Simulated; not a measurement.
# As4Pa2, r2SCAN: a self-consistent calculation at fixed positions

Program: an electronic-structure code (development build), plane waves with its own PAW datasets. The cell is strained, with displaced atoms. It was generated, and needn't be a real material.

## Input

Lengths are in Å, energies in eV and positions fractional. Keys for the starting density, mixing and convergence are left out.

```yaml
crystal:
  lattice:
    - [3.96747, -0.037201, 0.115978]
    - [-0.037201, 4.034161, -0.055388]
    - [0.237538, -0.113442, 8.260734]
  atoms:
    - { symbol: As, position: [0.996521, 0.506636, 0.329687] }
    - { symbol: As, position: [0.495813, 0.001371, 0.66926] }
    - { symbol: As, position: [0.002411, 0.011214, 0.000598] }
    - { symbol: As, position: [0.492466, 0.501843, 0.993226] }
    - { symbol: Pa, position: [0.007256, 0.505298, 0.731501] }
    - { symbol: Pa, position: [0.50206, 0.986572, 0.263655] }
kpoints:
  mp_grid: { grid: [5, 5, 3], shift: [0.0, 0.5, 0.0] }
magnetization:
  spin_polarized: false
scf:
  occupations: { method: fermi_dirac }
  lower_state_search: "off"
hamiltonian:
  pseudopotentials: { kind: paw }
  xc: r2scan
basis:
  ecutwfc: 500
```

## Result

- Free energy: -46779.2368 eV per cell, -7796.5395 eV per atom (its zero depends on the PAW datasets)
- Energy extrapolated to zero smearing: -46779.1643 eV per cell
- Valence electrons: 86
- k-points at the start of the run: 38
- Spin: not polarised

Electrons near each atom are the smooth valence density's integral over a sphere (radii in Å: As 1.40, Pa 1.40). The spheres may overlap, only waves up to 11 Å⁻¹ are summed, and the values aren't ionic charges.

| Atom | Electrons |
|---|---|
| As 1 | 14.31 |
| As 2 | 14.32 |
| As 3 | 14.20 |
| As 4 | 14.20 |
| Pa 5 | 9.69 |
| Pa 6 | 9.68 |

Long-wave Fourier components of the smooth valence density, as its integral over the cell times exp(-iG·r), in electrons:

| h k l | d, Å | Re | Im |
|---|---|---|---|
| 0 0 1 | 8.248 | 12.3 | 0.47 |
| 0 0 2 | 4.124 | -3.30 | 0.40 |
| 0 1 0 | 4.033 | -0.04 | 0.57 |
| 1 0 0 | 3.962 | 0.01 | -0.99 |
| 0 1 -1 | 3.662 | -0.73 | -7.77 |
| 1 0 1 | 3.654 | 0.78 | -8.55 |
| 0 1 1 | 3.585 | 0.91 | 6.12 |
| 1 0 -1 | 3.494 | -0.94 | 7.57 |
| 1 0 2 | 2.943 | -0.44 | 13.9 |
| 0 1 -2 | 2.922 | 0.55 | 14.9 |
| 1 -1 0 | 2.851 | -8.37 | 0.62 |
| 0 1 2 | 2.846 | -0.37 | -17.1 |
| 1 1 0 | 2.802 | -8.01 | -0.43 |
| 1 0 -2 | 2.778 | 0.39 | -14.3 |

This state isn't known to be the ground state.
